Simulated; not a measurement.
# O2Rb2Pb, a composed functional: a self-consistent calculation at fixed positions

Program: an electronic-structure code (development build), plane waves with its own PAW datasets. The cell is a known structure type with other elements put in, then strained and with its atoms displaced. It was generated, and needn't be a real material.

## Input

Lengths are in Å, energies in eV and positions fractional. Keys for the starting density, mixing and convergence are left out.

```yaml
crystal:
  lattice:
    - [-0.085852, 4.10788, -0.014659]
    - [4.105904, -0.085852, -0.021736]
    - [2.047367, 2.036197, -7.206874]
  atoms:
    - { symbol: O, position: [0.149148, 0.128544, 0.728253] }
    - { symbol: O, position: [0.860782, 0.852586, 0.275236] }
    - { symbol: Rb, position: [0.338051, 0.350577, 0.32546] }
    - { symbol: Rb, position: [0.668692, 0.671934, 0.671923] }
    - { symbol: Pb, position: [0.002502, 0.990591, 0.000341] }
kpoints:
  mp_grid: { grid: [5, 5, 3], shift: [0.5, 0.0, 0.0] }
magnetization:
  spin_polarized: false
scf:
  occupations: { method: gaussian, width: 0.0135 }
  lower_state_search: "off"
hamiltonian:
  pseudopotentials: { kind: paw }
  xc: { exchange: pbe, correlation: lyp }
basis:
  ecutwfc: 420
```

## Result

- Free energy: -19559.9162 eV per cell, -3911.9832 eV per atom (its zero depends on the PAW datasets)
- Energy extrapolated to zero smearing: -19559.9159 eV per cell
- Valence electrons: 44
- k-points at the start of the run: 38
- Spin: not polarised

Electrons near each atom are the smooth valence density's integral over a sphere (radii in Å: O 0.95, Rb 1.40, Pb 1.40). The spheres may overlap, only waves up to 11 Å⁻¹ are summed, and the values aren't ionic charges.

| Atom | Electrons |
|---|---|
| O 1 | 5.62 |
| O 2 | 5.62 |
| Rb 3 | 7.50 |
| Rb 4 | 7.49 |
| Pb 5 | 12.34 |

Long-wave Fourier components of the smooth valence density, as its integral over the cell times exp(-iG·r), in electrons:

| h k l | d, Å | Re | Im |
|---|---|---|---|
| 0 0 1 | 7.188 | 3.45 | -0.07 |
| 0 1 1 | 3.957 | 10.7 | 1.21 |
| 1 0 1 | 3.955 | 10.7 | -0.39 |
| 1 0 0 | 3.940 | 10.2 | -0.22 |
| 0 1 0 | 3.934 | 10.2 | 1.37 |
| 0 0 2 | 3.594 | -6.80 | 0.08 |
| 0 1 2 | 3.133 | 8.63 | -0.34 |
| 1 0 2 | 3.129 | 8.83 | 0.22 |
| 1 0 -1 | 3.106 | 8.28 | -0.18 |
| 0 1 -1 | 3.100 | 8.40 | -0.76 |
| 1 -1 0 | 2.965 | 24.5 | -0.96 |
| 1 1 1 | 2.843 | 23.5 | -0.21 |
| 1 -1 -1 | 2.743 | 1.50 | -0.51 |
| 1 -1 1 | 2.738 | 2.53 | -0.61 |

This state isn't known to be the ground state.
